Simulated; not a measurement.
# Si4Pb2Zn10, a composed functional: a self-consistent calculation at fixed positions

Program: an electronic-structure code (development build), plane waves with its own PAW datasets. The cell is a known structure type with other elements put in, at an estimated volume, with no exact symmetry. It was generated, and needn't be a real material.

## Input

Lengths are in Å, energies in eV and positions fractional. Keys for the starting density, mixing and convergence are left out.

```yaml
crystal:
  lattice:
    - [4.25278806, -0.00998597, -0.05224177]
    - [2.14499806, -8.11012562, -0.04519744]
    - [0.10678635, -0.02093017, -8.41352334]
  atoms:
    - { symbol: Si, position: [0.841251, 0.374474, 0.696768] }
    - { symbol: Si, position: [0.111097, 0.59348, 0.258364] }
    - { symbol: Si, position: [0.994889, 0.000496, 0.98482] }
    - { symbol: Si, position: [0.963545, 0.021557, 0.500608] }
    - { symbol: Pb, position: [0.413401, 0.078405, 0.768999] }
    - { symbol: Pb, position: [0.572398, 0.893745, 0.2509] }
    - { symbol: Zn, position: [0.241572, 0.618144, 0.906424] }
    - { symbol: Zn, position: [0.762734, 0.406186, 0.392276] }
    - { symbol: Zn, position: [0.759423, 0.376362, 0.093928] }
    - { symbol: Zn, position: [0.182457, 0.580545, 0.635562] }
    - { symbol: Zn, position: [0.369763, 0.300344, 0.956279] }
    - { symbol: Zn, position: [0.665636, 0.706239, 0.480517] }
    - { symbol: Zn, position: [0.608195, 0.707029, 0.006119] }
    - { symbol: Zn, position: [0.292688, 0.299033, 0.50411] }
    - { symbol: Zn, position: [0.598555, 0.768894, 0.755147] }
    - { symbol: Zn, position: [0.366354, 0.210042, 0.256033] }
kpoints:
  mp_grid: { grid: [5, 3, 2], shift: [0.0, 0.5, 0.0] }
magnetization:
  spin_polarized: false
scf:
  occupations: { method: fermi_dirac, width: 0.0289 }
  lower_state_search: "off"
hamiltonian:
  pseudopotentials: { kind: paw }
  xc: { exchange: { slater: 0.27, pbe: 0.73 }, correlation: pbesol }
basis:
  ecutwfc: 420
```

## Result

- Free energy: -59086.7959 eV per cell, -3692.9247 eV per atom (its zero depends on the PAW datasets)
- Energy extrapolated to zero smearing: -59086.7847 eV per cell
- Valence electrons: 164
- k-points at the start of the run: 16
- Spin: not polarised

Electrons near each atom are the smooth valence density's integral over a sphere (radii in Å: Si 1.40, Pb 1.40, Zn 1.40). The spheres may overlap, only waves up to 11 Å⁻¹ are summed, and the values aren't ionic charges.

| Atom | Electrons |
|---|---|
| Si 1 | 3.09 |
| Si 2 | 2.97 |
| Si 3 | 2.89 |
| Si 4 | 2.78 |
| Pb 5 | 12.29 |
| Pb 6 | 12.25 |
| Zn 7 | 11.63 |
| Zn 8 | 11.46 |
| Zn 9 | 11.30 |
| Zn 10 | 11.38 |
| Zn 11 | 11.51 |
| Zn 12 | 11.52 |
| Zn 13 | 11.74 |
| Zn 14 | 11.65 |
| Zn 15 | 11.62 |
| Zn 16 | 11.39 |

Long-wave Fourier components of the smooth valence density, as its integral over the cell times exp(-iG·r), in electrons:

| h k l | d, Å | Re | Im |
|---|---|---|---|
| 0 0 1 | 8.412 | 2.30 | 3.03 |
| 0 1 0 | 8.105 | -22.0 | 0.32 |
| 0 1 1 | 5.850 | -14.0 | 0.75 |
| 0 1 -1 | 5.823 | 18.3 | 4.24 |
| 0 0 2 | 4.206 | 7.08 | 9.24 |
| 1 1 0 | 4.117 | -36.0 | -5.80 |
| 1 0 0 | 4.108 | -40.9 | -2.60 |
| 0 2 0 | 4.053 | -28.2 | 0.64 |
| 0 1 2 | 3.740 | -28.2 | -0.83 |
| 1 1 1 | 3.736 | 0.73 | 1.19 |
| 0 1 -2 | 3.726 | -29.3 | -4.08 |
| 1 0 1 | 3.725 | 10.0 | -1.97 |
| 1 1 -1 | 3.662 | 21.8 | 1.29 |
| 1 0 -1 | 3.658 | -29.3 | -2.47 |

This state isn't known to be the ground state.
